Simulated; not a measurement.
# NCH5, PBE: a self-consistent calculation at fixed positions

Program: an electronic-structure code (development build), plane waves with its own PAW datasets. The system is an isolated atom, molecule or cluster in a periodic box.

## Input

Lengths are in Å, energies in eV and positions fractional. Keys for the starting density, mixing and convergence are left out.

```yaml
crystal:
  lattice:
    - [11.893473, 0.0, 0.0]
    - [0.0, 12.189186, 0.0]
    - [0.0, 0.0, 12.342156]
  atoms:
    - { symbol: "N", position: [0.494574739, 0.577965819, 0.466306821], spin: 0.5 }
    - { symbol: C, position: [0.491648156, 0.473893191, 0.509201272], spin: 0.5 }
    - { symbol: H, position: [0.580966943, 0.584772099, 0.428524728], spin: 0.0 }
    - { symbol: H, position: [0.44811056, 0.574191607, 0.402852573], spin: 0.0 }
    - { symbol: H, position: [0.562525501, 0.415227901, 0.492071524], spin: 0.0 }
    - { symbol: H, position: [0.486970813, 0.467877016, 0.597147427], spin: 0.0 }
    - { symbol: H, position: [0.419033057, 0.424821014, 0.48497143], spin: 0.0 }
kpoints:
  mp_grid: { grid: [1, 1, 1], shift: [0.0, 0.0, 0.0] }
magnetization:
  spin_polarized: true
scf:
  occupations: { method: fermi_dirac }
hamiltonian:
  pseudopotentials: { kind: paw }
  xc: pbe
basis:
  ecutwfc: 420
total_charge: 1
```

## Result

- Free energy: -706.8482 eV per cell, -100.9783 eV per atom (its zero depends on the PAW datasets)
- Energy extrapolated to zero smearing: -706.8480 eV per cell
- Valence electrons: 13
- k-points at the start of the run: 1
- Spin: collinear
- Total spin moment of the cell: about 1.0 μB

Electrons near each atom are the smooth valence density's integral over a sphere (radii in Å: N 1.02, C 1.06, H 0.66). The spheres may overlap, only waves up to 11 Å⁻¹ are summed, and the values aren't ionic charges. The spin moments are the program's own, from other spheres that don't overlap.

| Atom | Electrons | Spin moment, μB |
|---|---|---|
| N 1 | 5.33 | 0.16 |
| C 2 | 4.84 | 0.02 |
| H 3 | 0.74 | 0.01 |
| H 4 | 1.06 | 0.01 |
| H 5 | 0.79 | 0.05 |
| H 6 | 0.81 | 0.07 |
| H 7 | 0.86 | 0.01 |

Long-wave Fourier components of the smooth valence density, as its integral over the cell times exp(-iG·r), in electrons:

| h k l | d, Å | Re | Im |
|---|---|---|---|
| 0 0 1 | 12.342 | -12.2 | -1.18 |
| 0 1 0 | 12.189 | -11.6 | 1.37 |
| 1 0 0 | 11.893 | -12.3 | -0.42 |
| 0 1 1 | 8.673 | 11.8 | -0.29 |
| 0 1 -1 | 8.673 | 10.1 | -2.18 |
| 1 0 1 | 8.564 | 11.6 | 1.48 |
| 1 0 -1 | 8.564 | 11.6 | -0.70 |
| 1 1 0 | 8.513 | 11.0 | -0.96 |
| 1 -1 0 | 8.513 | 11.1 | 1.76 |
| 1 1 1 | 7.008 | -11.2 | -0.02 |
| 1 1 -1 | 7.008 | -9.50 | 1.73 |
| 1 -1 1 | 7.008 | -9.65 | -2.48 |
| 1 -1 -1 | 7.008 | -11.3 | -0.73 |
| 0 0 2 | 6.171 | 10.1 | 2.12 |

This state isn't known to be the ground state.
